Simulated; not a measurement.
# I4Te4Au4, r2SCAN: a self-consistent calculation at fixed positions

Program: an electronic-structure code (development build), plane waves with its own PAW datasets. The cell is a crystal's, with a point defect. It was generated, and needn't be a real material.

## Input

Lengths are in Å, energies in eV and positions fractional. Keys for the starting density, mixing and convergence are left out.

```yaml
crystal:
  lattice:
    - [7.226709, -0.018407, 0.024085]
    - [-0.019191, 7.499475, 0.000206]
    - [-1.984828, 0.005302, 6.840186]
  atoms:
    - { symbol: I, position: [0.677936, 0.140128, 0.973748] }
    - { symbol: Te, position: [0.320995, 0.610512, 0.491918] }
    - { symbol: Te, position: [0.321289, 0.878671, 0.998614] }
    - { symbol: Te, position: [0.681058, 0.381148, 0.490935] }
    - { symbol: Au, position: [0.461798, 0.14073, 0.24561] }
    - { symbol: Au, position: [0.551513, 0.636981, 0.273171] }
    - { symbol: Au, position: [0.534275, 0.858033, 0.755219] }
    - { symbol: Au, position: [0.454106, 0.359568, 0.740095] }
    - { symbol: I, position: [0.19658, 0.089202, 0.395456] }
    - { symbol: Te, position: [0.820677, 0.584272, 0.120697] }
    - { symbol: I, position: [0.831985, 0.919526, 0.608342] }
    - { symbol: I, position: [0.17057, 0.403187, 0.885312] }
kpoints:
  mp_grid: { grid: [3, 3, 3], shift: [0.0, 0.0, 0.0] }
magnetization:
  spin_polarized: false
scf:
  occupations: { method: fermi_dirac, width: 0.0788 }
  lower_state_search: "off"
hamiltonian:
  pseudopotentials: { kind: paw }
  xc: r2scan
basis:
  ecutwfc: 500
```

## Result

- Free energy: -110744.1101 eV per cell, -9228.6758 eV per atom (its zero depends on the PAW datasets)
- Energy extrapolated to zero smearing: -110744.0819 eV per cell
- Valence electrons: 208
- k-points at the start of the run: 14
- Spin: not polarised

Electrons near each atom are the smooth valence density's integral over a sphere (radii in Å: I 1.40, Te 1.40, Au 1.40). The spheres may overlap, only waves up to 11 Å⁻¹ are summed, and the values aren't ionic charges.

| Atom | Electrons |
|---|---|
| I 1 | 15.12 |
| Te 2 | 14.13 |
| Te 3 | 14.08 |
| Te 4 | 14.15 |
| Au 5 | 18.00 |
| Au 6 | 18.10 |
| Au 7 | 17.92 |
| Au 8 | 18.05 |
| I 9 | 15.17 |
| Te 10 | 14.09 |
| I 11 | 15.10 |
| I 12 | 15.15 |

Long-wave Fourier components of the smooth valence density, as the integral over the cell of the density times exp(-iG·r), in electrons:

| h k l | d, Å | Re | Im |
|---|---|---|---|
| 0 1 0 | 7.499 | -0.55 | -4.78 |
| 1 0 0 | 6.947 | -65.0 | -0.57 |
| 0 0 1 | 6.847 | -3.78 | 1.74 |
| 1 0 -1 | 5.729 | 0.77 | -0.89 |
| 1 -1 0 | 5.109 | 5.65 | -2.46 |
| 1 1 0 | 5.084 | -5.80 | -0.54 |
| 0 1 1 | 5.057 | 6.58 | 0.75 |
| 0 1 -1 | 5.056 | 2.37 | -5.85 |
| 1 -1 -1 | 4.561 | 2.83 | 1.45 |
| 1 1 -1 | 4.544 | 6.78 | -1.31 |
| 1 0 1 | 4.318 | 2.55 | 1.50 |
| 0 2 0 | 3.750 | 11.9 | 0.35 |
| 1 -1 1 | 3.747 | -66.2 | -1.11 |
| 1 1 1 | 3.737 | -58.5 | 1.27 |

This state isn't known to be the ground state.
